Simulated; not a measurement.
# Sr4H4Br4, r2SCAN: a self-consistent calculation at fixed positions

Program: an electronic-structure code (development build), plane waves with its own PAW datasets. The cell is strained, with displaced atoms. It was generated, and needn't be a real material.

## Input

Lengths are in Å, energies in eV and positions fractional. Keys for the starting density, mixing and convergence are left out.

```yaml
crystal:
  lattice:
    - [8.474246, -0.028284, -0.030302]
    - [-0.014142, 4.092621, 0.052198]
    - [-0.025964, 0.089452, 7.224296]
  atoms:
    - { symbol: Sr, position: [0.99524, 0.490627, 0.175909] }
    - { symbol: Sr, position: [0.506264, 0.539364, 0.1442] }
    - { symbol: Sr, position: [0.254943, 0.010847, 0.824737] }
    - { symbol: Sr, position: [0.746548, 0.975345, 0.837939] }
    - { symbol: H, position: [0.988636, 0.007084, 0.019699] }
    - { symbol: H, position: [0.473429, 0.953612, 0.974948] }
    - { symbol: H, position: [0.28535, 0.550936, 0.001822] }
    - { symbol: H, position: [0.772774, 0.484117, 0.999905] }
    - { symbol: Br, position: [0.00441, 0.55067, 0.661623] }
    - { symbol: Br, position: [0.48943, 0.514345, 0.712887] }
    - { symbol: Br, position: [0.258228, 0.079021, 0.311851] }
    - { symbol: Br, position: [0.751545, 0.981532, 0.314831] }
kpoints:
  mp_grid: { grid: [2, 5, 3], shift: [0.5, 0.5, 0.5] }
magnetization:
  spin_polarized: false
scf:
  occupations: { method: fermi_dirac, width: 0.0679 }
  lower_state_search: "off"
hamiltonian:
  pseudopotentials: { kind: paw }
  xc: r2scan
basis:
  ecutwfc: 500
```

## Result

- Free energy: -25473.2239 eV per cell, -2122.7687 eV per atom (its zero depends on the PAW datasets)
- Energy extrapolated to zero smearing: -25473.2239 eV per cell
- Valence electrons: 72
- k-points at the start of the run: 15
- Spin: not polarised

Electrons near each atom are the smooth valence density's integral over a sphere (radii in Å: Sr 1.40, H 0.66, Br 1.40). The spheres may overlap, only waves up to 11 Å⁻¹ are summed, and the values aren't ionic charges.

| Atom | Electrons |
|---|---|
| Sr 1 | 8.06 |
| Sr 2 | 8.13 |
| Sr 3 | 8.09 |
| Sr 4 | 8.04 |
| H 5 | 0.69 |
| H 6 | 0.73 |
| H 7 | 0.71 |
| H 8 | 0.71 |
| Br 9 | 6.15 |
| Br 10 | 6.22 |
| Br 11 | 6.17 |
| Br 12 | 6.18 |

Long-wave Fourier components of the smooth valence density, as the integral over the cell of the density times exp(-iG·r), in electrons:

| h k l | d, Å | Re | Im |
|---|---|---|---|
| 1 0 0 | 8.474 | -0.78 | -0.12 |
| 0 0 1 | 7.222 | 11.9 | 0.39 |
| 1 0 -1 | 5.516 | -4.27 | 2.67 |
| 1 0 1 | 5.478 | -1.85 | -1.05 |
| 2 0 0 | 4.237 | 0.05 | 2.08 |
| 0 1 0 | 4.092 | -0.22 | 2.33 |
| 1 -1 0 | 3.694 | 2.90 | 1.34 |
| 1 1 0 | 3.675 | -3.50 | -0.91 |
| 2 0 -1 | 3.666 | 0.68 | 5.78 |
| 2 0 1 | 3.643 | 0.56 | -4.08 |
| 0 0 2 | 3.611 | -17.4 | -0.04 |
| 0 1 1 | 3.599 | -2.76 | 6.67 |
| 0 1 -1 | 3.522 | 1.86 | -4.25 |
| 1 0 -2 | 3.331 | 0.21 | 2.36 |

This state isn't known to be the ground state.
